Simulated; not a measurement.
# Pb2Cd2Br2S4, PBE: a self-consistent calculation at fixed positions

Program: an electronic-structure code (development build), plane waves with its own PAW datasets. The cell is a known structure type with other elements put in, then strained and with its atoms displaced. It was generated, and needn't be a real material.

## Input

Lengths are in Å, energies in eV and positions fractional. Keys for the starting density, mixing and convergence are left out.

```yaml
crystal:
  lattice:
    - [0.063265, 4.009707, 0.094969]
    - [6.489241, -1.900743, -0.193783]
    - [0.407096, -0.230345, -9.968744]
  atoms:
    - { symbol: Pb, position: [0.245627, 0.587466, 0.326348] }
    - { symbol: Pb, position: [0.673128, 0.462587, 0.689518] }
    - { symbol: Cd, position: [0.006066, 0.017446, 0.99968] }
    - { symbol: Cd, position: [0.042157, 0.975128, 0.506826] }
    - { symbol: Br, position: [0.305597, 0.701063, 0.935693] }
    - { symbol: Br, position: [0.628865, 0.284269, 0.058878] }
    - { symbol: S, position: [0.260564, 0.654004, 0.515788] }
    - { symbol: S, position: [0.622928, 0.245684, 0.437841] }
    - { symbol: S, position: [0.813964, 0.828624, 0.264251] }
    - { symbol: S, position: [0.135679, 0.181206, 0.751759] }
kpoints:
  mp_grid: { grid: [5, 3, 2], shift: [0.0, 0.0, 0.0] }
magnetization:
  spin_polarized: false
scf:
  occupations: { method: fermi_dirac, width: 0.0225 }
  lower_state_search: "off"
hamiltonian:
  pseudopotentials: { kind: paw }
  xc: pbe
basis:
  ecutwfc: 420
```

## Result

- Free energy: -49495.9334 eV per cell, -4949.5933 eV per atom (its zero depends on the PAW datasets)
- Energy extrapolated to zero smearing: -49495.9242 eV per cell
- Valence electrons: 106
- k-points at the start of the run: 16
- Spin: not polarised

Electrons near each atom are the smooth valence density's integral over a sphere (radii in Å: Pb 1.40, Cd 1.40, Br 1.40, S 1.32). The spheres may overlap, only waves up to 11 Å⁻¹ are summed, and the values aren't ionic charges.

| Atom | Electrons |
|---|---|
| Pb 1 | 12.48 |
| Pb 2 | 11.91 |
| Cd 3 | 18.55 |
| Cd 4 | 18.62 |
| Br 5 | 6.01 |
| Br 6 | 6.05 |
| S 7 | 5.95 |
| S 8 | 5.15 |
| S 9 | 5.27 |
| S 10 | 5.24 |

Long-wave Fourier components of the smooth valence density, as its integral over the cell times exp(-iG·r), in electrons:

| h k l | d, Å | Re | Im |
|---|---|---|---|
| 0 0 1 | 9.948 | -9.90 | 0.07 |
| 0 1 0 | 6.507 | 12.9 | 2.99 |
| 0 1 1 | 5.613 | 18.2 | -8.06 |
| 0 1 -1 | 5.292 | -1.42 | -4.69 |
| 0 0 2 | 4.974 | 25.9 | 3.47 |
| 0 1 2 | 4.080 | 26.9 | -1.12 |
| 1 0 0 | 3.865 | 22.9 | -7.06 |
| 0 1 -2 | 3.834 | 42.7 | 0.75 |
| 1 -1 0 | 3.791 | 22.5 | -6.19 |
| 1 0 -1 | 3.636 | 6.04 | 5.73 |
| 1 -1 -1 | 3.621 | -8.29 | -0.77 |
| 1 0 1 | 3.570 | -4.78 | 3.59 |
| 1 -1 1 | 3.469 | 13.1 | 12.8 |
| 0 0 3 | 3.316 | 14.8 | -2.39 |

This state isn't known to be the ground state.
